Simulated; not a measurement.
# Hf4Si4Se4, r2SCAN: a self-consistent calculation at fixed positions

Program: an electronic-structure code (development build), plane waves with its own PAW datasets. The cell is strained, with displaced atoms. It was generated, and needn't be a real material.

## Input

Lengths are in Å, energies in eV and positions fractional. Keys for the starting density, mixing and convergence are left out.

```yaml
crystal:
  lattice:
    - [7.160916, 0.082622, 0.009226]
    - [0.041311, 3.789403, 0.036531]
    - [3.591031, 0.125039, 8.804915]
  atoms:
    - { symbol: Hf, position: [0.364673, 0.4939, 0.261516] }
    - { symbol: Hf, position: [0.873131, 0.46742, 0.249414] }
    - { symbol: Hf, position: [0.368745, 0.973142, 0.734978] }
    - { symbol: Hf, position: [0.858183, 0.00112, 0.763804] }
    - { symbol: Si, position: [0.008894, 0.967619, 0.021217] }
    - { symbol: Si, position: [0.47223, 0.0056, 0.017181] }
    - { symbol: Si, position: [0.245045, 0.467205, 0.030711] }
    - { symbol: Si, position: [0.747914, 0.355545, 0.007752] }
    - { symbol: Se, position: [0.196667, 0.533666, 0.600752] }
    - { symbol: Se, position: [0.702866, 0.483479, 0.599554] }
    - { symbol: Se, position: [0.056088, 0.064904, 0.393692] }
    - { symbol: Se, position: [0.570221, 0.977663, 0.377691] }
kpoints:
  mp_grid: { grid: [3, 5, 2], shift: [0.5, 0.5, 0.0] }
magnetization:
  spin_polarized: false
scf:
  occupations: { method: fermi_dirac }
  lower_state_search: "off"
hamiltonian:
  pseudopotentials: { kind: paw }
  xc: r2scan
basis:
  ecutwfc: 500
```

## Result

- Free energy: -87410.9175 eV per cell, -7284.2431 eV per atom (its zero depends on the PAW datasets)
- Energy extrapolated to zero smearing: -87410.8812 eV per cell
- Valence electrons: 184
- k-points at the start of the run: 16
- Spin: not polarised

Electrons near each atom are the smooth valence density's integral over a sphere (radii in Å: Hf 1.40, Si 1.40, Se 1.40). The spheres may overlap, only waves up to 11 Å⁻¹ are summed, and the values aren't ionic charges.

| Atom | Electrons |
|---|---|
| Hf 1 | 23.89 |
| Hf 2 | 23.95 |
| Hf 3 | 23.68 |
| Hf 4 | 23.76 |
| Si 5 | 3.49 |
| Si 6 | 3.55 |
| Si 7 | 3.58 |
| Si 8 | 3.53 |
| Se 9 | 15.14 |
| Se 10 | 15.10 |
| Se 11 | 15.19 |
| Se 12 | 15.18 |

Long-wave Fourier components of the smooth valence density, as its integral over the cell times exp(-iG·r), in electrons:

| h k l | d, Å | Re | Im |
|---|---|---|---|
| 0 0 1 | 8.799 | -35.5 | -3.92 |
| 1 0 1 | 6.637 | 1.19 | 1.99 |
| 1 0 0 | 6.627 | 0.90 | 0.87 |
| 1 0 2 | 4.542 | -2.61 | 1.07 |
| 1 0 -1 | 4.533 | 3.14 | 4.09 |
| 0 0 2 | 4.399 | -63.0 | 1.32 |
| 0 1 0 | 3.788 | -0.08 | -5.06 |
| 2 0 1 | 3.580 | 0.50 | -1.94 |
| 0 1 1 | 3.504 | -6.61 | 46.0 |
| 0 1 -1 | 3.455 | 13.9 | -45.8 |
| 1 1 1 | 3.330 | -2.24 | 9.64 |
| 2 0 2 | 3.318 | 5.71 | -45.2 |
| 2 0 0 | 3.313 | -10.7 | 43.0 |
| 1 1 0 | 3.308 | 4.56 | -5.60 |

This state isn't known to be the ground state.
